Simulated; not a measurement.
# MnS, r2SCAN: a self-consistent calculation at fixed positions

Program: an electronic-structure code (development build), plane waves with its own PAW datasets. The cell is a known structure type with other elements put in, then strained and with its atoms displaced. It was generated, and needn't be a real material.

## Input

Lengths are in Å, energies in eV and positions fractional. Keys for the starting density, mixing and convergence are left out.

```yaml
crystal:
  lattice:
    - [0.067935, 2.540437, 2.460437]
    - [2.656407, -0.046976, 2.575348]
    - [2.607891, 2.606833, 0.001539]
  atoms:
    - { symbol: Mn, position: [0.958401, 0.036939, 0.967851] }
    - { symbol: S, position: [0.500683, 0.530501, 0.524843] }
kpoints:
  mp_grid: { grid: [6, 6, 6], shift: [0.5, 0.0, 0.0] }
magnetization:
  spin_polarized: true
scf:
  occupations: { method: fermi_dirac }
hamiltonian:
  pseudopotentials: { kind: paw }
  xc: r2scan
basis:
  ecutwfc: 500
```

## Result

- Free energy: -4811.6795 eV per cell, -2405.8398 eV per atom (its zero depends on the PAW datasets)
- Energy extrapolated to zero smearing: -4811.6747 eV per cell
- Valence electrons: 21
- k-points at the start of the run: 108
- Spin: collinear
- Total spin moment of the cell: about 4.9 μB

Electrons near each atom are the smooth valence density's integral over a sphere (radii in Å: Mn 1.40, S 1.32). The spheres may overlap, only waves up to 11 Å⁻¹ are summed, and the values aren't ionic charges. The spin moments are the program's own, from other spheres that don't overlap.

| Atom | Electrons | Spin moment, μB |
|---|---|---|
| Mn 1 | 14.06 | 4.23 |
| S 2 | 5.56 | 0.17 |

Long-wave Fourier components of the smooth valence density, as its integral over the cell times exp(-iG·r), in electrons:

| h k l | d, Å | Re | Im |
|---|---|---|---|
| 0 1 0 | 3.050 | 7.40 | -1.87 |
| 1 1 1 | 2.974 | 7.52 | 3.32 |
| 0 0 1 | 2.972 | 7.44 | 2.50 |
| 1 0 0 | 2.870 | 7.24 | 2.63 |
| 0 1 1 | 2.596 | 11.3 | -0.95 |
| 1 0 1 | 2.595 | 10.4 | 3.90 |
| 1 1 0 | 2.513 | 11.0 | -0.08 |
| 1 2 1 | 1.849 | 7.41 | -0.26 |
| 0 1 -1 | 1.847 | 6.81 | -2.95 |
| 1 1 2 | 1.844 | 6.75 | 2.69 |
| 1 -1 0 | 1.827 | 6.52 | 3.35 |
| 2 1 1 | 1.766 | 6.16 | 3.02 |
| 1 0 -1 | 1.766 | 6.95 | 0.45 |
| 0 2 1 | 1.584 | 5.53 | -1.50 |

This state isn't known to be the ground state.
